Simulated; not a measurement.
# O4I2Bi2Ba2, r2SCAN: a self-consistent calculation at fixed positions

Program: an electronic-structure code (development build), plane waves with its own PAW datasets. The cell is disordered. It was generated, and needn't be a real material.

## Input

Lengths are in Å, energies in eV and positions fractional. Keys for the starting density, mixing and convergence are left out.

```yaml
crystal:
  lattice:
    - [5.088456, -0.196035, -0.684013]
    - [-1.207007, 7.796228, -0.788303]
    - [-0.071854, 1.249332, 6.633203]
  atoms:
    - { symbol: O, position: [0.5017, 0.988603, 0.698712] }
    - { symbol: O, position: [0.513611, 0.991821, 0.002557] }
    - { symbol: O, position: [0.135009, 0.526619, 0.222642] }
    - { symbol: O, position: [0.818395, 0.604003, 0.317798] }
    - { symbol: I, position: [0.336827, 0.817842, 0.350076] }
    - { symbol: I, position: [0.874856, 0.295759, 0.878777] }
    - { symbol: Bi, position: [0.430475, 0.322038, 0.1273] }
    - { symbol: Bi, position: [0.475837, 0.478504, 0.55874] }
    - { symbol: Ba, position: [0.903369, 0.765614, 0.894771] }
    - { symbol: Ba, position: [0.93278, 0.115293, 0.426595] }
kpoints:
  mp_grid: { grid: [4, 3, 3], shift: [0.5, 0.0, 0.5] }
magnetization:
  spin_polarized: false
scf:
  occupations: { method: methfessel_paxton, width: 0.0211 }
  lower_state_search: "off"
hamiltonian:
  pseudopotentials: { kind: paw }
  xc: r2scan
basis:
  ecutwfc: 500
```

## Result

- Free energy: -54074.9089 eV per cell, -5407.4909 eV per atom (its zero depends on the PAW datasets)
- Energy extrapolated to zero smearing: -54074.9087 eV per cell
- Valence electrons: 108
- k-points at the start of the run: 18
- Spin: not polarised

Electrons near each atom are the smooth valence density's integral over a sphere (radii in Å: O 0.95, I 1.40, Bi 1.40, Ba 1.40). The spheres may overlap, only waves up to 11 Å⁻¹ are summed, and the values aren't ionic charges.

| Atom | Electrons |
|---|---|
| O 1 | 5.34 |
| O 2 | 5.35 |
| O 3 | 5.42 |
| O 4 | 5.35 |
| I 5 | 15.03 |
| I 6 | 15.11 |
| Bi 7 | 12.67 |
| Bi 8 | 12.67 |
| Ba 9 | 7.27 |
| Ba 10 | 7.32 |

Long-wave Fourier components of the smooth valence density, as the integral over the cell of the density times exp(-iG·r), in electrons:

| h k l | d, Å | Re | Im |
|---|---|---|---|
| 0 1 0 | 7.791 | -8.82 | -6.56 |
| 0 0 1 | 6.663 | 0.72 | -10.7 |
| 0 1 1 | 5.225 | 12.1 | -10.2 |
| 1 0 0 | 5.012 | -13.5 | -1.04 |
| 0 1 -1 | 4.916 | -8.53 | -19.9 |
| 1 -1 0 | 4.572 | -13.0 | 1.37 |
| 1 0 -1 | 4.295 | 27.1 | 4.77 |
| 1 -1 -1 | 4.087 | -3.74 | -4.88 |
| 1 1 0 | 3.931 | 7.05 | -3.48 |
| 0 2 0 | 3.896 | -2.75 | 17.0 |
| 1 0 1 | 3.767 | -8.77 | 13.1 |
| 1 -1 1 | 3.516 | -12.8 | -4.53 |
| 1 1 -1 | 3.503 | -19.5 | 7.84 |
| 0 2 1 | 3.457 | -16.4 | 11.2 |

This state isn't known to be the ground state.
